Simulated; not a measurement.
# Be2Si, a composed functional: a self-consistent calculation at fixed positions

Program: an electronic-structure code (development build), plane waves with its own PAW datasets. The cell is a known structure type with other elements put in, at an estimated volume, with no exact symmetry. It was generated, and needn't be a real material.

## Input

Lengths are in Å, energies in eV and positions fractional. Keys for the starting density, mixing and convergence are left out.

```yaml
crystal:
  lattice:
    - [-0.01344937, 2.71883227, 2.70825899]
    - [2.66732848, -0.01673104, 2.71154066]
    - [2.64654254, 2.70132901, 0.00405489]
  atoms:
    - { symbol: Be, position: [0.25291, 0.24629, 0.251638] }
    - { symbol: Be, position: [0.738899, 0.747514, 0.771083] }
    - { symbol: Si, position: [0.004696, 2.3e-05, 0.00317] }
kpoints:
  mp_grid: { grid: [6, 6, 6], shift: [0.0, 0.5, 0.0] }
magnetization:
  spin_polarized: false
scf:
  occupations: { method: fermi_dirac }
  lower_state_search: "off"
hamiltonian:
  pseudopotentials: { kind: paw }
  xc: { exchange: { rpw86: 0.29, rpbe: 0.71 }, correlation: pbe }
basis:
  ecutwfc: 420
```

## Result

- Free energy: -828.6473 eV per cell, -276.2158 eV per atom (its zero depends on the PAW datasets)
- Energy extrapolated to zero smearing: -828.6391 eV per cell
- Valence electrons: 8
- k-points at the start of the run: 108
- Spin: not polarised

Electrons near each atom are the smooth valence density's integral over a sphere (radii in Å: Be 1.31, Si 1.40). The spheres may overlap, only waves up to 11 Å⁻¹ are summed, and the values aren't ionic charges.

| Atom | Electrons |
|---|---|
| Be 1 | 1.91 |
| Be 2 | 1.91 |
| Si 3 | 3.65 |

Long-wave Fourier components of the smooth valence density, as its integral over the cell times exp(-iG·r), in electrons:

| h k l | d, Å | Re | Im |
|---|---|---|---|
| 0 1 0 | 3.129 | 1.26 | 0.00 |
| 1 0 0 | 3.124 | 1.19 | -0.05 |
| 1 1 1 | 3.103 | 1.19 | -0.06 |
| 0 0 1 | 3.097 | 1.29 | -0.02 |
| 1 1 0 | 2.708 | 0.02 | -0.08 |
| 0 1 1 | 2.663 | 0.03 | 0.03 |
| 2 1 1 | 1.919 | -0.08 | 0.01 |
| 0 1 -1 | 1.918 | -0.05 | 0.00 |
| 1 -1 0 | 1.915 | -0.08 | 0.00 |
| 1 2 1 | 1.901 | -0.10 | 0.01 |
| 1 0 -1 | 1.896 | -0.10 | 0.00 |
| 1 1 2 | 1.891 | -0.10 | 0.01 |
| 1 -1 1 | 1.642 | -0.24 | 0.01 |
| 2 0 1 | 1.641 | -0.24 | 0.03 |

This state isn't known to be the ground state.
